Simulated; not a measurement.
# CuO2Ca2Cl2, PBE: a self-consistent calculation at fixed positions

Program: an electronic-structure code (development build), plane waves with its own PAW datasets. The cell is strained, with displaced atoms. It was generated, and needn't be a real material.

## Input

Lengths are in Å, energies in eV and positions fractional. Keys for the starting density, mixing and convergence are left out.

```yaml
crystal:
  lattice:
    - [0.039313, 3.838127, -0.002728]
    - [3.772423, 0.039313, 0.063319]
    - [1.783235, 1.944004, -7.382954]
  atoms:
    - { symbol: Cu, position: [0.99331, 0.018045, 0.003378] }
    - { symbol: O, position: [0.478334, 0.980721, 0.002345] }
    - { symbol: O, position: [0.999094, 0.491309, 0.010569] }
    - { symbol: Ca, position: [0.391885, 0.413132, 0.201866] }
    - { symbol: Ca, position: [0.604602, 0.620543, 0.786696] }
    - { symbol: Cl, position: [0.17657, 0.189742, 0.630852] }
    - { symbol: Cl, position: [0.833743, 0.80383, 0.368297] }
kpoints:
  mp_grid: { grid: [5, 5, 3], shift: [0.5, 0.0, 0.0] }
magnetization:
  spin_polarized: false
scf:
  occupations: { method: gaussian, width: 0.0246 }
  lower_state_search: "off"
hamiltonian:
  pseudopotentials: { kind: paw }
  xc: pbe
basis:
  ecutwfc: 420
```

## Result

- Free energy: -13561.6521 eV per cell, -1937.3789 eV per atom (its zero depends on the PAW datasets)
- Energy extrapolated to zero smearing: -13561.6516 eV per cell
- Valence electrons: 65
- k-points at the start of the run: 38
- Spin: not polarised

Electrons near each atom are the smooth valence density's integral over a sphere (radii in Å: Cu 1.40, O 0.95, Ca 1.40, Cl 1.28). The spheres may overlap, only waves up to 11 Å⁻¹ are summed, and the values aren't ionic charges.

| Atom | Electrons |
|---|---|
| Cu 1 | 19.57 |
| O 2 | 5.72 |
| O 3 | 5.74 |
| Ca 4 | 8.59 |
| Ca 5 | 8.50 |
| Cl 6 | 6.27 |
| Cl 7 | 6.28 |

Long-wave Fourier components of the smooth valence density, as its integral over the cell times exp(-iG·r), in electrons:

| h k l | d, Å | Re | Im |
|---|---|---|---|
| 0 0 1 | 7.410 | 25.7 | -0.74 |
| 1 0 1 | 3.717 | 8.09 | -1.18 |
| 1 0 0 | 3.713 | 9.72 | -0.25 |
| 0 0 2 | 3.705 | 13.8 | -2.29 |
| 0 1 0 | 3.683 | 8.32 | -0.27 |
| 0 1 1 | 3.625 | 9.14 | -0.67 |
| 0 1 -1 | 3.046 | 11.9 | -2.04 |
| 1 0 2 | 3.033 | 11.9 | -0.52 |
| 1 0 -1 | 3.028 | 11.9 | 0.68 |
| 0 1 2 | 2.950 | 11.6 | -1.75 |
| 1 1 1 | 2.718 | 21.8 | -2.94 |
| 1 -1 0 | 2.662 | 21.0 | 3.16 |
| 1 1 0 | 2.570 | 4.32 | -2.42 |
| 1 1 2 | 2.533 | 4.40 | -2.17 |

This state isn't known to be the ground state.
